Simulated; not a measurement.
# EuAg4In8, PBE: a self-consistent calculation at fixed positions

Program: an electronic-structure code (development build), plane waves with its own PAW datasets. The cell is strained, with displaced atoms. It was generated, and needn't be a real material.

## Input

Lengths are in Å, energies in eV and positions fractional. Keys for the starting density, mixing and convergence are left out.

```yaml
crystal:
  lattice:
    - [-0.139391, -0.138288, 5.615808]
    - [4.884292, -5.064803, 2.806964]
    - [4.978376, 5.019496, -3.044415]
  atoms:
    - { symbol: Eu, position: [0.949838, 0.005181, 0.947784] }
    - { symbol: Ag, position: [0.423848, 0.005598, 0.458987] }
    - { symbol: Ag, position: [0.570478, 0.501767, 0.001456] }
    - { symbol: Ag, position: [0.999989, 0.001899, 0.557542] }
    - { symbol: Ag, position: [0.020531, 0.479502, 0.024566] }
    - { symbol: In, position: [0.97174, 0.322034, 0.333155] }
    - { symbol: In, position: [0.355894, 0.670674, 0.382131] }
    - { symbol: In, position: [0.008629, 0.673896, 0.63231] }
    - { symbol: In, position: [0.626881, 0.367679, 0.647554] }
    - { symbol: In, position: [0.524668, 0.782886, 0.764825] }
    - { symbol: In, position: [0.273623, 0.223581, 0.795162] }
    - { symbol: In, position: [0.485902, 0.235515, 0.292168] }
    - { symbol: In, position: [0.668029, 0.811625, 0.205665] }
kpoints:
  mp_grid: { grid: [4, 3, 3], shift: [0.0, 0.5, 0.0] }
magnetization:
  spin_polarized: false
scf:
  occupations: { method: fermi_dirac }
  lower_state_search: "off"
hamiltonian:
  pseudopotentials: { kind: paw }
  xc: pbe
basis:
  ecutwfc: 420
```

## Result

- Free energy: -83902.9790 eV per cell, -6454.0753 eV per atom (its zero depends on the PAW datasets)
- Energy extrapolated to zero smearing: -83902.5034 eV per cell
- Valence electrons: 197
- k-points at the start of the run: 19
- Spin: not polarised

Electrons near each atom are the smooth valence density's integral over a sphere (radii in Å: Eu 1.40, Ag 1.40, In 1.40). The spheres may overlap, only waves up to 11 Å⁻¹ are summed, and the values aren't ionic charges.

| Atom | Electrons |
|---|---|
| Eu 1 | 14.77 |
| Ag 2 | 18.34 |
| Ag 3 | 18.27 |
| Ag 4 | 18.32 |
| Ag 5 | 18.23 |
| In 6 | 11.57 |
| In 7 | 11.58 |
| In 8 | 11.54 |
| In 9 | 11.62 |
| In 10 | 11.66 |
| In 11 | 11.54 |
| In 12 | 11.72 |
| In 13 | 11.53 |

Long-wave Fourier components of the smooth valence density, as its integral over the cell times exp(-iG·r), in electrons:

| h k l | d, Å | Re | Im |
|---|---|---|---|
| 0 1 0 | 7.035 | 1.05 | -2.78 |
| 0 0 1 | 6.959 | -8.84 | 4.01 |
| 1 1 -1 | 4.987 | -3.77 | -15.7 |
| 1 0 -1 | 4.979 | 5.77 | 5.34 |
| 0 1 -1 | 4.968 | -31.4 | -7.61 |
| 0 1 1 | 4.927 | -39.1 | 3.98 |
| 1 0 0 | 4.784 | -4.33 | 1.51 |
| 1 1 0 | 4.773 | -0.03 | -13.2 |
| 1 1 -2 | 3.585 | 11.6 | 0.59 |
| 1 0 -2 | 3.574 | 4.91 | 16.7 |
| 1 2 -1 | 3.525 | 10.6 | 6.47 |
| 0 2 0 | 3.518 | 20.1 | 7.41 |
| 1 -1 -1 | 3.516 | 6.37 | -6.00 |
| 0 0 2 | 3.479 | 21.4 | 5.00 |

This state isn't known to be the ground state.
